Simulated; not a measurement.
# Zn2I4, r2SCAN with spin-orbit coupling: a self-consistent calculation at fixed positions

Program: an electronic-structure code (development build), plane waves with its own PAW datasets. The cell is strained, with displaced atoms. It was generated, and needn't be a real material.

## Input

Lengths are in Å, energies in eV and positions fractional. Keys for the starting density, mixing and convergence are left out.

```yaml
crystal:
  lattice:
    - [6.613048, 3.567314, -0.0511]
    - [-2.133905, 3.445301, 0.041675]
    - [-2.247349, 1.164085, 6.910565]
  atoms:
    - { symbol: Zn, position: [0.01325, 0.999531, 0.005972] }
    - { symbol: Zn, position: [0.49895, 0.479718, 0.00591] }
    - { symbol: I, position: [0.112655, 0.641034, 0.751699] }
    - { symbol: I, position: [0.632779, 0.126723, 0.756933] }
    - { symbol: I, position: [0.376158, 0.866314, 0.239877] }
    - { symbol: I, position: [0.865643, 0.395011, 0.239281] }
kpoints:
  mp_grid: { grid: [3, 5, 3], shift: [0.0, 0.5, 0.0] }
magnetization:
  noncollinear: true
  spin_orbit: true
scf:
  occupations: { method: fermi_dirac }
hamiltonian:
  pseudopotentials: { kind: paw_fr }
  xc: r2scan
basis:
  ecutwfc: 500
```

## Result

- Free energy: -36714.1311 eV per cell, -6119.0219 eV per atom (its zero depends on the PAW datasets)
- Energy extrapolated to zero smearing: -36714.1311 eV per cell
- Valence electrons: 92
- k-points at the start of the run: 23
- Spin: spinor wavefunctions, with every site's spin moment under 0.01 μB

Electrons near each atom are the smooth valence density's integral over a sphere (radii in Å: Zn 1.40, I 1.40). The spheres may overlap, only waves up to 11 Å⁻¹ are summed, and the values aren't ionic charges.

| Atom | Electrons |
|---|---|
| Zn 1 | 10.84 |
| Zn 2 | 10.82 |
| I 3 | 15.07 |
| I 4 | 15.07 |
| I 5 | 15.07 |
| I 6 | 15.08 |

Long-wave Fourier components of the smooth valence density, as the integral over the cell of the density times exp(-iG·r), in electrons:

| h k l | d, Å | Re | Im |
|---|---|---|---|
| 1 0 0 | 7.362 | 0.59 | 1.14 |
| 0 0 1 | 6.880 | 24.7 | -0.71 |
| 1 0 -1 | 5.588 | 0.33 | -2.42 |
| 1 0 1 | 4.606 | -0.94 | 1.31 |
| 0 1 1 | 3.902 | 1.06 | 0.94 |
| 0 1 0 | 3.860 | -0.60 | 1.16 |
| 2 0 0 | 3.681 | 17.7 | -1.29 |
| 1 -1 -1 | 3.611 | 15.8 | -1.23 |
| 2 0 -1 | 3.539 | -27.8 | -1.68 |
| 0 0 2 | 3.440 | -26.9 | -3.06 |
| 1 1 0 | 3.420 | 18.4 | 0.50 |
| 1 -1 0 | 3.417 | -26.8 | -4.80 |
| 1 0 -2 | 3.374 | 0.00 | -1.84 |
| 1 1 1 | 3.304 | -26.1 | 0.10 |

This state isn't known to be the ground state.
